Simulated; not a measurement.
# EuS2Rb, a composed functional +U: a self-consistent calculation at fixed positions

Program: an electronic-structure code (development build), plane waves with its own PAW datasets. The cell is strained, with displaced atoms. It was generated, and needn't be a real material.

## Input

Lengths are in Å, energies in eV and positions fractional. Keys for the starting density, mixing and convergence are left out.

```yaml
crystal:
  lattice:
    - [2.057969, -3.621734, -0.009961]
    - [-2.06944, 1.221889, 7.723266]
    - [-2.075854, -3.63206, -0.006982]
  atoms:
    - { symbol: Eu, position: [0.047216, 0.526433, 0.493136], spin: 7.0 }
    - { symbol: S, position: [0.491346, 0.643864, 0.682644] }
    - { symbol: S, position: [0.495602, 0.283481, 0.212482] }
    - { symbol: Rb, position: [0.009641, 0.043826, 0.985277] }
kpoints:
  mp_grid: { grid: [5, 3, 5], shift: [0.5, 0.5, 0.0] }
magnetization:
  spin_polarized: true
scf:
  occupations: { method: gaussian, width: 0.0922 }
hamiltonian:
  pseudopotentials: { kind: paw }
  xc:
    exchange: { pbe: { weight: 1.0, kappa: 1.111, mu: 0.2388 } }
    correlation: pbesol
  hubbard:
    sites: [{ species: Eu, l: f, u_eff: 6.05 }]
    projectors: all-electron-ortho-atomic
basis:
  ecutwfc: 420
```

## Result

- Free energy: -13922.1374 eV per cell, -3480.5344 eV per atom (its zero depends on the PAW datasets)
- Energy extrapolated to zero smearing: -13922.1308 eV per cell
- Valence electrons: 38
- k-points at the start of the run: 38
- Spin: collinear
- Total spin moment of the cell: about 6.0 μB

Electrons near each atom are the smooth valence density's integral over a sphere (radii in Å: Eu 1.40, S 1.32, Rb 1.40). The spheres may overlap, only waves up to 11 Å⁻¹ are summed, and the values aren't ionic charges. The spin moments are the program's own, from other spheres that don't overlap.

| Atom | Electrons | Spin moment, μB |
|---|---|---|
| Eu 1 | 15.04 | 6.39 |
| S 2 | 5.57 | -0.19 |
| S 3 | 5.28 | -0.36 |
| Rb 4 | 7.51 | -0.01 |

Eigenvalues of the Hubbard occupation matrices (spin up; spin down):

- Eu 1 4f: 0.85 0.90 0.98 0.98 0.99 0.99 1.00; 0.00 0.00 0.00 0.00 0.01 0.01 0.01

Long-wave Fourier components of the smooth valence density, as its integral over the cell times exp(-iG·r), in electrons:

| h k l | d, Å | Re | Im |
|---|---|---|---|
| 0 1 0 | 7.719 | -12.1 | -0.68 |
| 0 2 0 | 3.859 | 11.3 | -8.86 |
| 1 0 1 | 3.581 | -4.96 | 3.23 |
| 0 0 1 | 3.557 | -6.70 | -0.20 |
| 1 -1 0 | 3.544 | -3.19 | 2.00 |
| 1 -1 1 | 3.466 | 9.28 | -0.38 |
| 0 1 1 | 3.436 | 10.7 | -5.28 |
| 1 0 0 | 3.420 | 8.61 | -3.71 |
| 1 1 1 | 3.067 | 17.2 | -2.25 |
| 0 1 -1 | 3.058 | 19.0 | -4.09 |
| 1 -2 0 | 3.052 | 17.0 | 0.81 |
| 1 -2 1 | 2.862 | -2.65 | 1.15 |
| 0 2 1 | 2.841 | -2.58 | 3.82 |
| 1 1 0 | 2.829 | -2.60 | 3.43 |

A later search on this cell and these settings reached a state 63 meV per atom lower, so the state above isn't the ground state.
